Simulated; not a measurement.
# C2AuRb2, a composed functional: a self-consistent calculation at fixed positions

Program: an electronic-structure code (development build), plane waves with its own PAW datasets. The cell is a known structure type with other elements put in, at an estimated volume, with no exact symmetry. It was generated, and needn't be a real material.

## Input

Lengths are in Å, energies in eV and positions fractional. Keys for the starting density, mixing and convergence are left out.

```yaml
crystal:
  lattice:
    - [5.81369327, 0.20333861, 0.13353847]
    - [-2.7307503, 4.62152962, -0.05602619]
    - [0.12994964, 0.01207178, 5.22028437]
  atoms:
    - { symbol: C, position: [0.988255, 0.986156, 0.362886] }
    - { symbol: C, position: [0.001434, 0.989342, 0.60731] }
    - { symbol: Au, position: [0.977235, 0.982269, 0.978737] }
    - { symbol: Rb, position: [0.334658, 0.682328, 0.288184] }
    - { symbol: Rb, position: [0.697706, 0.335346, 0.724506] }
kpoints:
  mp_grid: { grid: [4, 4, 4], shift: [0.5, 0.5, 0.5] }
magnetization:
  spin_polarized: false
scf:
  occupations: { method: methfessel_paxton, width: 0.0109 }
  lower_state_search: "off"
hamiltonian:
  pseudopotentials: { kind: paw }
  xc: { exchange: pbe, correlation: pbe }
basis:
  ecutwfc: 420
```

## Result

- Free energy: -20184.9070 eV per cell, -4036.9814 eV per atom (its zero depends on the PAW datasets)
- Energy extrapolated to zero smearing: -20184.9071 eV per cell
- Valence electrons: 45
- k-points at the start of the run: 32
- Spin: not polarised

Electrons near each atom are the smooth valence density's integral over a sphere (radii in Å: C 1.06, Au 1.40, Rb 1.40). The spheres may overlap, only waves up to 11 Å⁻¹ are summed, and the values aren't ionic charges.

| Atom | Electrons |
|---|---|
| C 1 | 4.24 |
| C 2 | 4.31 |
| Au 3 | 18.18 |
| Rb 4 | 7.46 |
| Rb 5 | 7.47 |

Long-wave Fourier components of the smooth valence density, as its integral over the cell times exp(-iG·r), in electrons:

| h k l | d, Å | Re | Im |
|---|---|---|---|
| 0 0 1 | 5.216 | 8.48 | 1.79 |
| 1 0 0 | 5.105 | 17.2 | 3.06 |
| 1 -1 0 | 4.787 | 14.5 | 0.57 |
| 0 1 0 | 4.714 | 16.2 | 2.56 |
| 1 0 1 | 3.729 | 0.82 | 4.45 |
| 1 -1 1 | 3.596 | 18.5 | 1.24 |
| 1 0 -1 | 3.572 | 19.1 | -0.20 |
| 0 1 1 | 3.501 | 18.5 | 1.64 |
| 0 1 -1 | 3.494 | 1.45 | -0.11 |
| 1 -1 -1 | 3.461 | 2.62 | -0.73 |
| 2 -1 0 | 2.898 | 23.1 | 0.76 |
| 1 1 0 | 2.850 | 22.6 | 2.05 |
| 1 -2 0 | 2.683 | 21.3 | -1.25 |
| 0 0 2 | 2.608 | 3.75 | 3.24 |

This state isn't known to be the ground state.
